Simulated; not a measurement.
# Rb3F6Tl, PBE with spin-orbit coupling: a self-consistent calculation at fixed positions

Program: an electronic-structure code (development build), plane waves with its own PAW datasets. The cell matches entry 1529657 of the Crystallography Open Database, at 0.970 times its volume per atom.

## Input

Lengths are in Å, energies in eV and positions fractional. Keys for the starting density, mixing and convergence are left out.

```yaml
crystal:
  lattice:
    - [0.0, 6.464865, 0.0]
    - [6.464865, 0.0, 0.0]
    - [3.232432, 3.232432, -4.667969]
  atoms:
    - { symbol: Rb, position: [0.5, 0.5, 0.0] }
    - { symbol: F, position: [0.21, 0.21, 0.58] }
    - { symbol: F, position: [0.79, 0.79, 0.42] }
    - { symbol: Rb, position: [0.75, 0.25, 0.5] }
    - { symbol: Rb, position: [0.25, 0.75, 0.5] }
    - { symbol: F, position: [0.0, 0.29, 0.0] }
    - { symbol: F, position: [0.29, 0.0, 0.0] }
    - { symbol: F, position: [0.0, 0.71, 0.0] }
    - { symbol: F, position: [0.71, 0.0, 0.0] }
    - { symbol: Tl, position: [0.0, 0.0, 0.0] }
kpoints:
  mp_grid: { grid: [4, 4, 4], shift: [0.0, 0.0, 0.0] }
magnetization:
  noncollinear: true
  spin_orbit: true
scf:
  occupations: { method: cold, width: 0.0114 }
hamiltonian:
  pseudopotentials: { kind: paw_fr }
  xc: pbe
basis:
  ecutwfc: 420
```

## Result

- Free energy: -26135.3057 eV per cell, -2613.5306 eV per atom (its zero depends on the PAW datasets)
- Energy extrapolated to zero smearing: -26135.3057 eV per cell
- Valence electrons: 82
- k-points at the start of the run: 64 (the crystal's symmetry wasn't imposed)
- Spin: spinor wavefunctions, with every site's spin moment under 0.01 μB

Electrons near each atom are the smooth valence density's integral over a sphere (radii in Å: Rb 1.40, F 0.96, Tl 1.40). The spheres may overlap, only waves up to 11 Å⁻¹ are summed, and the values aren't ionic charges.

| Atom | Electrons |
|---|---|
| Rb 1 | 7.45 |
| F 2 | 6.77 |
| F 3 | 6.77 |
| Rb 4 | 7.49 |
| Rb 5 | 7.49 |
| F 6 | 6.82 |
| F 7 | 6.82 |
| F 8 | 6.82 |
| F 9 | 6.82 |
| Tl 10 | 12.94 |

Long-wave Fourier components of the smooth valence density, as its integral over the cell times exp(-iG·r), in electrons:

| h k l | d, Å | Re | Im |
|---|---|---|---|
| 0 1 0 | 5.315 | 16.8 | 0.00 |
| 1 0 0 | 5.315 | 16.8 | 0.00 |
| 0 1 1 | 5.315 | 16.8 | 0.00 |
| 1 0 1 | 5.315 | 16.8 | 0.00 |
| 0 0 1 | 4.668 | 17.9 | 0.00 |
| 1 -1 0 | 4.571 | 9.67 | 0.00 |
| 1 1 1 | 4.571 | 9.67 | 0.00 |
| 1 1 0 | 3.266 | 5.37 | 0.00 |
| 1 -1 1 | 3.266 | 5.37 | 0.00 |
| 1 -1 -1 | 3.266 | 5.37 | 0.00 |
| 1 1 2 | 3.266 | 5.37 | 0.00 |
| 0 2 1 | 3.232 | 34.3 | 0.00 |
| 2 0 1 | 3.232 | 34.3 | 0.00 |
| 0 1 -1 | 2.804 | 3.35 | 0.00 |

This state isn't known to be the ground state.
